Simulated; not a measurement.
# C4Cu2Rb2, revPBE with spin-orbit coupling: a self-consistent calculation at fixed positions

Program: an electronic-structure code (development build), plane waves with its own PAW datasets. The cell is a known structure type with other elements put in, at an estimated volume. It was generated, and needn't be a real material.

## Input

Lengths are in Å, energies in eV and positions fractional. Keys for the starting density, mixing and convergence are left out.

```yaml
crystal:
  lattice:
    - [2.58438327, 2.61228312, 0.0]
    - [2.58438327, -2.61228312, 0.0]
    - [0.0, 0.0, -9.47159511]
  atoms:
    - { symbol: C, position: [0.25, 0.25, 0.0] }
    - { symbol: C, position: [0.75, 0.75, 0.0] }
    - { symbol: Cu, position: [0.25, 0.25, 0.5], spin: 1, spin_axis: [0.0, 0.0, -1.0] }
    - { symbol: Cu, position: [0.75, 0.75, 0.5], spin: -1, spin_axis: [0.0, 0.0, -1.0] }
    - { symbol: Rb, position: [0.25, 0.75, 0.76584] }
    - { symbol: Rb, position: [0.75, 0.25, 0.23416] }
    - { symbol: C, position: [0.25, 0.75, 0.3414] }
    - { symbol: C, position: [0.75, 0.25, 0.6586] }
kpoints:
  mp_grid: { grid: [5, 5, 2], shift: [0.0, 0.0, 0.0] }
magnetization:
  noncollinear: true
  spin_orbit: true
scf:
  occupations: { method: fermi_dirac }
hamiltonian:
  pseudopotentials: { kind: paw_fr }
  xc: revpbe
basis:
  ecutwfc: 420
```

## Result

- Free energy: -20791.1205 eV per cell, -2598.8901 eV per atom (its zero depends on the PAW datasets)
- Energy extrapolated to zero smearing: -20791.0141 eV per cell
- Valence electrons: 72
- k-points at the start of the run: 18
- Spin: spinor wavefunctions
- Total spin moment of the cell: about (0.0, 0.0, 0.0) μB

Electrons near each atom are the smooth valence density's integral over a sphere (radii in Å: C 1.06, Cu 1.40, Rb 1.40). The spheres may overlap, only waves up to 11 Å⁻¹ are summed, and the values aren't ionic charges. The spin moments are the program's own, under a smooth weight round each atom that overlaps its neighbours', so an atom can show some of a neighbour's spin and they needn't add up to the total.

| Atom | Electrons | Spin moment (x, y, z), μB |
|---|---|---|
| C 1 | 3.02 | 0.00, 0.00, -0.77 |
| C 2 | 3.02 | 0.00, 0.00, 0.77 |
| Cu 3 | 18.53 | 0.00, 0.00, 0.00 |
| Cu 4 | 18.53 | 0.00, 0.00, 0.00 |
| Rb 5 | 7.66 | 0.00, 0.00, 0.00 |
| Rb 6 | 7.66 | 0.00, 0.00, 0.00 |
| C 7 | 3.28 | 0.00, 0.00, 0.00 |
| C 8 | 3.28 | 0.00, 0.00, 0.00 |

Long-wave Fourier components of the smooth valence density, as its integral over the cell times exp(-iG·r), in electrons:

| h k l | d, Å | Re | Im |
|---|---|---|---|
| 0 0 1 | 9.472 | -31.7 | 0.00 |
| 0 0 2 | 4.736 | 24.9 | 0.00 |
| 0 1 1 | 3.426 | -5.34 | 0.00 |
| 0 1 -1 | 3.426 | 5.34 | 0.00 |
| 1 0 1 | 3.426 | 5.34 | 0.00 |
| 1 0 -1 | 3.426 | -5.34 | 0.00 |
| 0 0 3 | 3.157 | -22.8 | 0.00 |
| 0 1 2 | 2.903 | -5.51 | 0.00 |
| 0 1 -2 | 2.903 | 5.51 | 0.00 |
| 1 0 2 | 2.903 | 5.51 | 0.00 |
| 1 0 -2 | 2.903 | -5.51 | 0.00 |
| 1 -1 0 | 2.612 | 20.1 | 0.00 |
| 1 1 0 | 2.584 | -20.1 | 0.00 |
| 1 -1 1 | 2.518 | -21.9 | 0.00 |

This state isn't known to be the ground state.
